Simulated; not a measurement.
# Dy4Se8Rb2Cu2, PBE: a self-consistent calculation at fixed positions

Program: an electronic-structure code (development build), plane waves with its own PAW datasets. The cell matches entry 1521188 of the Crystallography Open Database, at 0.981 times its volume per atom.

## Input

Lengths are in Å, energies in eV and positions fractional. Keys for the starting density, mixing and convergence are left out.

```yaml
crystal:
  lattice:
    - [4.096746, 0.0, 0.0]
    - [2.048373, -6.995474, 0.0]
    - [0.0, 0.0, -14.197588]
  atoms:
    - { symbol: Dy, position: [0.36583, 0.26834, 0.93691] }
    - { symbol: Dy, position: [0.63417, 0.73166, 0.43691] }
    - { symbol: Dy, position: [0.63417, 0.73166, 0.06309] }
    - { symbol: Dy, position: [0.36583, 0.26834, 0.56309] }
    - { symbol: Se, position: [0.0, 0.0, 0.0] }
    - { symbol: Se, position: [0.0, 0.0, 0.5] }
    - { symbol: Rb, position: [0.11032, 0.77936, 0.75] }
    - { symbol: Rb, position: [0.88968, 0.22064, 0.25] }
    - { symbol: Se, position: [0.43042, 0.13916, 0.75] }
    - { symbol: Se, position: [0.56958, 0.86084, 0.25] }
    - { symbol: Se, position: [0.26343, 0.47314, 0.39051] }
    - { symbol: Se, position: [0.73657, 0.52686, 0.89051] }
    - { symbol: Se, position: [0.73657, 0.52686, 0.60949] }
    - { symbol: Se, position: [0.26343, 0.47314, 0.10949] }
    - { symbol: Cu, position: [0.8366, 0.3268, 0.75] }
    - { symbol: Cu, position: [0.1634, 0.6732, 0.25] }
kpoints:
  mp_grid: { grid: [5, 3, 2], shift: [0.5, 0.5, 0.0] }
magnetization:
  spin_polarized: false
scf:
  occupations: { method: fermi_dirac }
  lower_state_search: "off"
hamiltonian:
  pseudopotentials: { kind: paw }
  xc: pbe
basis:
  ecutwfc: 420
```

## Result

- Free energy: -105967.4755 eV per cell, -6622.9672 eV per atom (its zero depends on the PAW datasets)
- Energy extrapolated to zero smearing: -105965.9502 eV per cell
- Valence electrons: 264
- k-points at the start of the run: 16
- Spin: not polarised

Electrons near each atom are the smooth valence density's integral over a sphere (radii in Å: Dy 1.40, Se 1.40, Rb 1.40, Cu 1.40). The spheres may overlap, only waves up to 11 Å⁻¹ are summed, and the values aren't ionic charges.

| Atom | Electrons |
|---|---|
| Dy 1 | 17.85 |
| Dy 2 | 17.85 |
| Dy 3 | 17.85 |
| Dy 4 | 17.85 |
| Se 5 | 15.06 |
| Se 6 | 15.06 |
| Rb 7 | 7.50 |
| Rb 8 | 7.50 |
| Se 9 | 15.16 |
| Se 10 | 15.16 |
| Se 11 | 15.16 |
| Se 12 | 15.16 |
| Se 13 | 15.16 |
| Se 14 | 15.16 |
| Cu 15 | 18.61 |
| Cu 16 | 18.61 |

Long-wave Fourier components of the smooth valence density, as its integral over the cell times exp(-iG·r), in electrons:

| h k l | d, Å | Re | Im |
|---|---|---|---|
| 0 0 2 | 7.099 | 11.0 | 0.00 |
| 0 1 0 | 6.995 | -31.9 | 0.00 |
| 0 1 1 | 6.275 | 60.0 | 0.00 |
| 0 1 -1 | 6.275 | -60.0 | 0.00 |
| 0 1 2 | 4.983 | 7.50 | 0.00 |
| 0 1 -2 | 4.983 | 7.50 | 0.00 |
| 1 0 0 | 3.932 | -16.0 | 0.00 |
| 1 1 0 | 3.932 | -16.0 | 0.00 |
| 0 1 3 | 3.920 | 10.1 | 0.00 |
| 0 1 -3 | 3.920 | -10.1 | 0.00 |
| 1 0 1 | 3.789 | -24.5 | 0.00 |
| 1 0 -1 | 3.789 | 24.5 | 0.00 |
| 1 1 1 | 3.789 | 24.5 | 0.00 |
| 1 1 -1 | 3.789 | -24.5 | 0.00 |

This state isn't known to be the ground state.
